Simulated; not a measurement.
# Pd2Sb2, r2SCAN with spin-orbit coupling: a self-consistent calculation at fixed positions

Program: an electronic-structure code (development build), plane waves with its own PAW datasets. The cell is a known structure type with other elements put in, at an estimated volume. It was generated, and needn't be a real material.

## Input

Lengths are in Å, energies in eV and positions fractional. Keys for the starting density, mixing and convergence are left out.

```yaml
crystal:
  lattice:
    - [2.038278, 3.530396, 0.0]
    - [-2.038278, 3.530396, 0.0]
    - [0.0, 0.0, 5.401189]
  atoms:
    - { symbol: Pd, position: [0.0, 0.0, 0.0] }
    - { symbol: Pd, position: [0.0, 0.0, 0.5] }
    - { symbol: Sb, position: [0.3333, 0.3334, 0.25] }
    - { symbol: Sb, position: [0.6666, 0.6667, 0.75] }
kpoints:
  mp_grid: { grid: [5, 5, 4], shift: [0.0, 0.0, 0.5] }
magnetization:
  noncollinear: true
  spin_orbit: true
scf:
  occupations: { method: fermi_dirac }
hamiltonian:
  pseudopotentials: { kind: paw_fr }
  xc: r2scan
basis:
  ecutwfc: 500
```

## Result

- Free energy: -26935.1932 eV per cell, -6733.7983 eV per atom (its zero depends on the PAW datasets)
- Energy extrapolated to zero smearing: -26935.1666 eV per cell
- Valence electrons: 66
- k-points at the start of the run: 18
- Spin: spinor wavefunctions, with every site's spin moment under 0.01 μB

Electrons near each atom are the smooth valence density's integral over a sphere (radii in Å: Pd 1.40, Sb 1.40). The spheres may overlap, only waves up to 11 Å⁻¹ are summed, and the values aren't ionic charges.

| Atom | Electrons |
|---|---|
| Pd 1 | 17.57 |
| Pd 2 | 17.57 |
| Sb 3 | 13.19 |
| Sb 4 | 13.19 |

Long-wave Fourier components of the smooth valence density, as its integral over the cell times exp(-iG·r), in electrons:

| h k l | d, Å | Re | Im |
|---|---|---|---|
| 0 1 0 | 3.530 | 16.1 | 0.00 |
| 1 0 0 | 3.530 | 16.1 | 0.00 |
| 1 1 0 | 3.530 | 16.1 | 0.00 |
| 0 1 1 | 2.955 | -15.1 | 0.00 |
| 0 1 -1 | 2.955 | 15.1 | 0.00 |
| 1 0 1 | 2.955 | -15.1 | 0.00 |
| 1 0 -1 | 2.955 | 15.1 | 0.00 |
| 1 1 1 | 2.955 | 15.1 | 0.00 |
| 1 1 -1 | 2.955 | -15.1 | 0.00 |
| 0 0 2 | 2.701 | 5.20 | 0.00 |
| 0 1 2 | 2.145 | 22.7 | 0.00 |
| 0 1 -2 | 2.145 | 22.7 | 0.00 |
| 1 0 2 | 2.145 | 22.7 | 0.00 |
| 1 0 -2 | 2.145 | 22.7 | 0.00 |

This state isn't known to be the ground state.
